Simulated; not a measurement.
# Al2Ti6, a composed functional: a self-consistent calculation at fixed positions

Program: an electronic-structure code (development build), plane waves with its own PAW datasets. The cell is a slab in vacuum. It was generated, and needn't be a real material.

## Input

Lengths are in Å, energies in eV and positions fractional. Keys for the starting density, mixing and convergence are left out.

```yaml
crystal:
  lattice:
    - [4.641221, 0.0, 0.0]
    - [0.142481, 5.785698, 0.0]
    - [0.0, 0.0, 15.477444]
  atoms:
    - { symbol: Al, position: [0.229883, 0.200122, 0.261779] }
    - { symbol: Al, position: [0.772146, 0.292519, 0.035658] }
    - { symbol: Ti, position: [0.305807, 0.460892, 0.122428] }
    - { symbol: Ti, position: [0.720763, 0.775624, 0.077436] }
    - { symbol: Ti, position: [0.251926, 0.982909, 0.10544] }
    - { symbol: Ti, position: [0.774629, 0.00247, 0.232797] }
    - { symbol: Ti, position: [0.291242, 0.7389, 0.282343] }
    - { symbol: Ti, position: [0.771746, 0.531599, 0.236228] }
kpoints:
  mp_grid: { grid: [4, 3, 1], shift: [0.5, 0.5, 0.0] }
magnetization:
  spin_polarized: false
scf:
  occupations: { method: fermi_dirac }
  lower_state_search: "off"
hamiltonian:
  pseudopotentials: { kind: paw }
  xc: { exchange: { rpbe: 0.41, b88: 0.59 }, correlation: pbe }
basis:
  ecutwfc: 420
```

## Result

- Free energy: -16103.1187 eV per cell, -2012.8898 eV per atom (its zero depends on the PAW datasets)
- Energy extrapolated to zero smearing: -16102.8795 eV per cell
- Valence electrons: 78
- k-points at the start of the run: 6
- Spin: not polarised

Electrons near each atom are the smooth valence density's integral over a sphere (radii in Å: Al 1.40, Ti 1.40). The spheres may overlap, only waves up to 11 Å⁻¹ are summed, and the values aren't ionic charges.

| Atom | Electrons |
|---|---|
| Al 1 | 2.27 |
| Al 2 | 1.88 |
| Ti 3 | 10.84 |
| Ti 4 | 10.88 |
| Ti 5 | 10.87 |
| Ti 6 | 10.90 |
| Ti 7 | 10.81 |
| Ti 8 | 10.87 |

Long-wave Fourier components of the smooth valence density, as its integral over the cell times exp(-iG·r), in electrons:

| h k l | d, Å | Re | Im |
|---|---|---|---|
| 0 0 1 | 15.477 | 30.5 | -59.1 |
| 0 0 2 | 7.739 | -22.7 | -31.4 |
| 0 1 0 | 5.786 | 1.53 | 16.9 |
| 0 1 1 | 5.419 | 15.1 | 4.28 |
| 0 1 -1 | 5.419 | -11.0 | 4.60 |
| 0 0 3 | 5.159 | -8.22 | 1.57 |
| 1 0 0 | 4.640 | -4.38 | 0.51 |
| 0 1 2 | 4.634 | 5.13 | -6.58 |
| 0 1 -2 | 4.634 | -0.29 | -3.40 |
| 1 0 1 | 4.444 | -2.05 | 1.84 |
| 1 0 -1 | 4.444 | -4.05 | -3.17 |
| 1 0 2 | 3.979 | -3.73 | -1.47 |
| 1 0 -2 | 3.979 | 0.75 | -7.73 |
| 0 0 4 | 3.869 | 4.28 | -13.4 |

This state isn't known to be the ground state.
